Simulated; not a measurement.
# TiSe2, PBEsol: a self-consistent calculation at fixed positions

Program: an electronic-structure code (development build), plane waves with its own PAW datasets. The cell is a known structure type with other elements put in, at an estimated volume. It was generated, and needn't be a real material.

## Input

Lengths are in Å, energies in eV and positions fractional. Keys for the starting density, mixing and convergence are left out.

```yaml
crystal:
  lattice:
    - [3.287077, 0.0, 0.0]
    - [-1.643538, 2.846694, 0.0]
    - [0.0, -1.897792, 6.415243]
  atoms:
    - { symbol: Ti, position: [0.0, 0.0, 0.0] }
    - { symbol: Se, position: [0.2497, 0.4994, 0.7491] }
    - { symbol: Se, position: [0.419, 0.838, 0.257] }
kpoints:
  mp_grid: { grid: [6, 7, 3], shift: [0.5, 0.0, 0.5] }
magnetization:
  spin_polarized: false
scf:
  occupations: { method: fermi_dirac }
  lower_state_search: "off"
hamiltonian:
  pseudopotentials: { kind: paw }
  xc: pbesol
basis:
  ecutwfc: 420
```

## Result

- Free energy: -13325.2352 eV per cell, -4441.7451 eV per atom (its zero depends on the PAW datasets)
- Energy extrapolated to zero smearing: -13325.2151 eV per cell
- Valence electrons: 44
- k-points at the start of the run: 63
- Spin: not polarised

Electrons near each atom are the smooth valence density's integral over a sphere (radii in Å: Ti 1.40, Se 1.40). The spheres may overlap, only waves up to 11 Å⁻¹ are summed, and the values aren't ionic charges.

| Atom | Electrons |
|---|---|
| Ti 1 | 11.27 |
| Se 2 | 15.16 |
| Se 3 | 15.13 |

Long-wave Fourier components of the smooth valence density, as its integral over the cell times exp(-iG·r), in electrons:

| h k l | d, Å | Re | Im |
|---|---|---|---|
| 0 0 1 | 6.415 | 9.76 | 0.01 |
| 0 0 2 | 3.208 | -15.0 | 0.87 |
| 0 1 -1 | 2.816 | -2.16 | 15.6 |
| 1 -1 0 | 2.816 | -2.16 | 15.6 |
| 1 0 0 | 2.816 | -2.16 | -15.6 |
| 0 1 0 | 2.730 | 1.89 | 8.70 |
| 1 0 -1 | 2.730 | 1.89 | -8.70 |
| 1 -1 1 | 2.730 | 1.89 | 8.70 |
| 0 1 -2 | 2.450 | 11.2 | -8.38 |
| 1 -1 -1 | 2.450 | 11.2 | -8.38 |
| 1 0 1 | 2.450 | 11.2 | 8.38 |
| 0 1 1 | 2.289 | 13.0 | -13.7 |
| 1 0 -2 | 2.289 | 13.0 | 13.7 |
| 1 -1 2 | 2.289 | 13.0 | -13.7 |

This state isn't known to be the ground state.
